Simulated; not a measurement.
# Bi2Ba4Sb4, a composed functional: a self-consistent calculation at fixed positions

Program: an electronic-structure code (development build), plane waves with its own PAW datasets. The cell is a slab in vacuum. It was generated, and needn't be a real material.

## Input

Lengths are in Å, energies in eV and positions fractional. Keys for the starting density, mixing and convergence are left out.

```yaml
crystal:
  lattice:
    - [4.816866, 0.0, 0.0]
    - [0.038605, 7.643744, 0.0]
    - [0.0, 0.0, 24.6433812]
  atoms:
    - { symbol: Bi, position: [0.611225, 0.390168, 0.45327249] }
    - { symbol: Bi, position: [0.123779, 0.870061, 0.65479616] }
    - { symbol: Ba, position: [0.09627, 0.386244, 0.3449202] }
    - { symbol: Ba, position: [0.587574, 0.881036, 0.54035939] }
    - { symbol: Ba, position: [0.618196, 0.862362, 0.36703651] }
    - { symbol: Ba, position: [0.119681, 0.389111, 0.56629182] }
    - { symbol: Sb, position: [0.111468, 0.078692, 0.45036096] }
    - { symbol: Sb, position: [0.624946, 0.562426, 0.6550798] }
    - { symbol: Sb, position: [0.078869, 0.667648, 0.4582799] }
    - { symbol: Sb, position: [0.609135, 0.16564, 0.65195515] }
kpoints:
  mp_grid: { grid: [4, 3, 1], shift: [0.0, 0.0, 0.0] }
magnetization:
  spin_polarized: false
scf:
  occupations: { method: cold, width: 0.2792 }
  lower_state_search: "off"
hamiltonian:
  pseudopotentials: { kind: paw }
  xc: { exchange: r2scan, correlation: pbesol }
efield:
  axis: 3
  dipole_correction: true
basis:
  ecutwfc: 500
```

## Result

- Free energy: -74788.8948 eV per cell, -7478.8895 eV per atom (its zero depends on the PAW datasets)
- Energy extrapolated to zero smearing: -74788.9001 eV per cell
- Valence electrons: 130
- k-points at the start of the run: 7
- Spin: not polarised

Electrons near each atom are the smooth valence density's integral over a sphere (radii in Å: Bi 1.40, Ba 1.40, Sb 1.40). The spheres may overlap, only waves up to 11 Å⁻¹ are summed, and the values aren't ionic charges.

| Atom | Electrons |
|---|---|
| Bi 1 | 12.82 |
| Bi 2 | 12.69 |
| Ba 3 | 7.35 |
| Ba 4 | 7.37 |
| Ba 5 | 7.33 |
| Ba 6 | 7.37 |
| Sb 7 | 13.13 |
| Sb 8 | 13.00 |
| Sb 9 | 13.18 |
| Sb 10 | 13.00 |

Long-wave Fourier components of the smooth valence density, as its integral over the cell times exp(-iG·r), in electrons:

| h k l | d, Å | Re | Im |
|---|---|---|---|
| 0 0 1 | 24.643 | -98.5 | 15.1 |
| 0 0 2 | 12.322 | 30.8 | -10.3 |
| 0 0 3 | 8.214 | 19.3 | -14.9 |
| 0 1 0 | 7.644 | -2.79 | 1.23 |
| 0 1 1 | 7.301 | -0.40 | 3.44 |
| 0 1 -1 | 7.301 | 5.89 | -4.32 |
| 0 1 2 | 6.495 | 0.10 | -4.97 |
| 0 1 -2 | 6.495 | -5.74 | 2.92 |
| 0 0 4 | 6.161 | -22.7 | 41.1 |
| 0 1 3 | 5.596 | 3.05 | 2.12 |
| 0 1 -3 | 5.596 | 3.17 | 0.65 |
| 0 0 5 | 4.929 | -4.78 | -47.2 |
| 1 0 0 | 4.817 | 1.19 | 1.58 |
| 0 1 4 | 4.797 | -4.44 | 1.82 |

This state isn't known to be the ground state.
